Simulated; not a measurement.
# Cl8HgI3, r2SCAN: a self-consistent calculation at fixed positions

Program: an electronic-structure code (development build), plane waves with its own PAW datasets. The cell is a known structure type with other elements put in, then strained and with its atoms displaced. It was generated, and needn't be a real material.

## Input

Lengths are in Å, energies in eV and positions fractional. Keys for the starting density, mixing and convergence are left out.

```yaml
crystal:
  lattice:
    - [7.011832, -0.02815, 0.098191]
    - [1.066356, 7.106406, -0.061579]
    - [1.035535, 0.041827, 7.62107]
  atoms:
    - { symbol: Cl, position: [0.709155, 0.689355, 0.444003] }
    - { symbol: Cl, position: [0.266895, 0.309398, 0.541826] }
    - { symbol: Cl, position: [0.85155, 0.214845, 0.495561] }
    - { symbol: Cl, position: [0.156862, 0.776776, 0.506204] }
    - { symbol: Cl, position: [0.501682, 0.230747, 0.900836] }
    - { symbol: Cl, position: [0.511574, 0.739366, 0.09595] }
    - { symbol: Hg, position: [0.01027, 0.496124, 0.498062] }
    - { symbol: I, position: [0.665327, 0.235855, 0.165469] }
    - { symbol: I, position: [0.333613, 0.760103, 0.828038] }
    - { symbol: I, position: [0.018047, 0.004602, 0.011537] }
    - { symbol: Cl, position: [0.098681, 0.457962, 0.199737] }
    - { symbol: Cl, position: [0.889331, 0.52271, 0.796762] }
kpoints:
  mp_grid: { grid: [3, 3, 3], shift: [0.0, 0.0, 0.0] }
magnetization:
  spin_polarized: false
scf:
  occupations: { method: fermi_dirac }
  lower_state_search: "off"
hamiltonian:
  pseudopotentials: { kind: paw }
  xc: r2scan
basis:
  ecutwfc: 500
```

## Result

- Free energy: -45080.2859 eV per cell, -3756.6905 eV per atom (its zero depends on the PAW datasets)
- Energy extrapolated to zero smearing: -45080.1689 eV per cell
- Valence electrons: 127
- k-points at the start of the run: 14
- Spin: not polarised

Electrons near each atom are the smooth valence density's integral over a sphere (radii in Å: Cl 1.28, Hg 1.40, I 1.40). The spheres may overlap, only waves up to 11 Å⁻¹ are summed, and the values aren't ionic charges.

| Atom | Electrons |
|---|---|
| Cl 1 | 6.12 |
| Cl 2 | 6.32 |
| Cl 3 | 6.14 |
| Cl 4 | 6.16 |
| Cl 5 | 6.09 |
| Cl 6 | 6.06 |
| Hg 7 | 19.04 |
| I 8 | 14.86 |
| I 9 | 14.85 |
| I 10 | 14.96 |
| Cl 11 | 6.20 |
| Cl 12 | 6.17 |

Long-wave Fourier components of the smooth valence density, as its integral over the cell times exp(-iG·r), in electrons:

| h k l | d, Å | Re | Im |
|---|---|---|---|
| 0 0 1 | 7.606 | 1.56 | -1.36 |
| 0 1 0 | 7.111 | -14.5 | -1.48 |
| 1 0 0 | 6.863 | 20.1 | -2.32 |
| 1 0 1 | 5.516 | -2.78 | -0.47 |
| 1 1 0 | 5.335 | 10.0 | -2.73 |
| 0 1 -1 | 5.207 | 47.1 | -0.03 |
| 0 1 1 | 5.182 | 13.2 | -0.96 |
| 1 0 -1 | 4.758 | -36.8 | 1.85 |
| 1 -1 0 | 4.618 | -29.8 | 1.82 |
| 1 1 1 | 4.616 | 44.2 | -1.70 |
| 1 1 -1 | 4.156 | 24.3 | -1.74 |
| 1 -1 1 | 4.140 | 14.9 | -5.64 |
| 0 0 2 | 3.803 | 25.8 | -1.41 |
| 1 -1 -1 | 3.780 | 9.67 | -1.05 |

This state isn't known to be the ground state.
